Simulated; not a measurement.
# O6CoSr4Cl2, a composed functional: a self-consistent calculation at fixed positions

Program: an electronic-structure code (development build), plane waves with its own PAW datasets. The cell is a crystal's, with a point defect. It was generated, and needn't be a real material.

## Input

Lengths are in Å, energies in eV and positions fractional. Keys for the starting density, mixing and convergence are left out.

```yaml
crystal:
  lattice:
    - [3.889426, -0.069746, 0.008012]
    - [-0.069746, 3.862362, 0.097764]
    - [0.029375, 0.358449, 14.390645]
  atoms:
    - { symbol: O, position: [0.239171, 0.253581, 0.07629] }
    - { symbol: O, position: [0.747113, 0.733844, 0.925036] }
    - { symbol: Co, position: [0.23161, 0.262026, 0.201308] }
    - { symbol: Sr, position: [0.750904, 0.758911, 0.341324] }
    - { symbol: Sr, position: [0.239938, 0.255661, 0.649356] }
    - { symbol: Sr, position: [0.755107, 0.753298, 0.101143] }
    - { symbol: Sr, position: [0.252845, 0.220852, 0.900088] }
    - { symbol: Cl, position: [0.260545, 0.258232, 0.426351] }
    - { symbol: Cl, position: [0.739465, 0.755865, 0.57607] }
    - { symbol: O, position: [0.242872, 0.763307, 0.227581] }
    - { symbol: O, position: [0.752489, 0.248172, 0.225326] }
    - { symbol: O, position: [0.752731, 0.247433, 0.770238] }
    - { symbol: O, position: [0.235801, 0.745197, 0.767547] }
kpoints:
  mp_grid: { grid: [5, 5, 2], shift: [0.0, 0.0, 0.5] }
magnetization:
  spin_polarized: false
scf:
  occupations: { method: gaussian, width: 0.157 }
  lower_state_search: "off"
hamiltonian:
  pseudopotentials: { kind: paw }
  xc: { exchange: { rpw86: 0.9, b88: 0.1 }, correlation: pbe }
basis:
  ecutwfc: 420
```

## Result

- Free energy: -25101.2473 eV per cell, -1930.8652 eV per atom (its zero depends on the PAW datasets)
- Energy extrapolated to zero smearing: -25101.1763 eV per cell
- Valence electrons: 107
- k-points at the start of the run: 25
- Spin: not polarised

Electrons near each atom are the smooth valence density's integral over a sphere (radii in Å: O 0.95, Co 1.39, Sr 1.40, Cl 1.28). The spheres may overlap, only waves up to 11 Å⁻¹ are summed, and the values aren't ionic charges.

| Atom | Electrons |
|---|---|
| O 1 | 5.63 |
| O 2 | 5.44 |
| Co 3 | 17.43 |
| Sr 4 | 8.10 |
| Sr 5 | 8.08 |
| Sr 6 | 8.11 |
| Sr 7 | 8.02 |
| Cl 8 | 6.27 |
| Cl 9 | 6.29 |
| O 10 | 5.67 |
| O 11 | 5.68 |
| O 12 | 5.32 |
| O 13 | 5.33 |

Long-wave Fourier components of the smooth valence density, as its integral over the cell times exp(-iG·r), in electrons:

| h k l | d, Å | Re | Im |
|---|---|---|---|
| 0 0 1 | 14.377 | 11.2 | -16.1 |
| 0 0 2 | 7.188 | -22.1 | -10.3 |
| 0 0 3 | 4.792 | -11.3 | 10.0 |
| 1 0 0 | 3.888 | 2.57 | -13.6 |
| 0 1 0 | 3.857 | -0.03 | -13.6 |
| 0 1 1 | 3.773 | -5.15 | -3.36 |
| 1 0 1 | 3.758 | -4.01 | -5.02 |
| 1 0 -1 | 3.748 | 6.39 | -2.24 |
| 0 1 -1 | 3.679 | 5.53 | -4.43 |
| 0 0 4 | 3.594 | -1.95 | 13.1 |
| 0 1 2 | 3.472 | -8.21 | 11.1 |
| 1 0 2 | 3.427 | -10.8 | 8.30 |
| 1 0 -2 | 3.412 | 6.17 | 11.8 |
| 0 1 -2 | 3.329 | 8.82 | 8.80 |

This state isn't known to be the ground state.
